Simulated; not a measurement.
# Cu3KSe4, PBE: a self-consistent calculation at fixed positions

Program: an electronic-structure code (development build), plane waves with its own PAW datasets. The cell is a known structure type with other elements put in, at an estimated volume. It was generated, and needn't be a real material.

## Input

Lengths are in Å, energies in eV and positions fractional. Keys for the starting density, mixing and convergence are left out.

```yaml
crystal:
  lattice:
    - [0.0, 5.799542, 0.0]
    - [5.799542, 0.0, 0.0]
    - [2.899771, 2.899771, -5.77813]
  atoms:
    - { symbol: Cu, position: [0.5, 0.5, 0.0] }
    - { symbol: K, position: [0.0, 0.0, 0.0] }
    - { symbol: Se, position: [0.61081, 0.61081, 0.26258] }
    - { symbol: Se, position: [0.38919, 0.87339, 0.73742] }
    - { symbol: Se, position: [0.12661, 0.12661, 0.26258] }
    - { symbol: Se, position: [0.87339, 0.38919, 0.73742] }
    - { symbol: Cu, position: [0.75, 0.25, 0.5] }
    - { symbol: Cu, position: [0.25, 0.75, 0.5] }
kpoints:
  mp_grid: { grid: [4, 4, 3], shift: [0.0, 0.0, 0.0] }
magnetization:
  spin_polarized: false
scf:
  occupations: { method: fermi_dirac }
  lower_state_search: "off"
hamiltonian:
  pseudopotentials: { kind: paw }
  xc: pbe
basis:
  ecutwfc: 420
```

## Result

- Free energy: -43288.8976 eV per cell, -5411.1122 eV per atom (its zero depends on the PAW datasets)
- Energy extrapolated to zero smearing: -43288.7515 eV per cell
- Valence electrons: 130
- k-points at the start of the run: 17
- Spin: not polarised

Electrons near each atom are the smooth valence density's integral over a sphere (radii in Å: Cu 1.40, K 1.40, Se 1.40). The spheres may overlap, only waves up to 11 Å⁻¹ are summed, and the values aren't ionic charges.

| Atom | Electrons |
|---|---|
| Cu 1 | 18.30 |
| K 2 | 8.16 |
| Se 3 | 14.96 |
| Se 4 | 14.96 |
| Se 5 | 14.96 |
| Se 6 | 14.96 |
| Cu 7 | 18.37 |
| Cu 8 | 18.37 |

Long-wave Fourier components of the smooth valence density, as its integral over the cell times exp(-iG·r), in electrons:

| h k l | d, Å | Re | Im |
|---|---|---|---|
| 0 0 1 | 5.778 | -14.6 | 0.00 |
| 0 1 0 | 5.183 | -11.9 | 0.00 |
| 0 1 1 | 5.183 | -11.9 | 0.00 |
| 1 0 0 | 5.183 | -11.9 | 0.00 |
| 1 0 1 | 5.183 | -11.9 | 0.00 |
| 1 1 1 | 4.101 | -9.70 | 0.00 |
| 1 -1 0 | 4.101 | -9.70 | 0.00 |
| 1 1 0 | 3.344 | 51.0 | -46.2 |
| 1 1 2 | 3.344 | 51.0 | 46.2 |
| 1 -1 1 | 3.344 | 51.0 | -46.2 |
| 1 -1 -1 | 3.344 | 51.0 | 46.2 |
| 0 1 2 | 3.209 | -7.75 | 0.00 |
| 0 1 -1 | 3.209 | -7.75 | 0.00 |
| 1 0 2 | 3.209 | -7.75 | 0.00 |

This state isn't known to be the ground state.
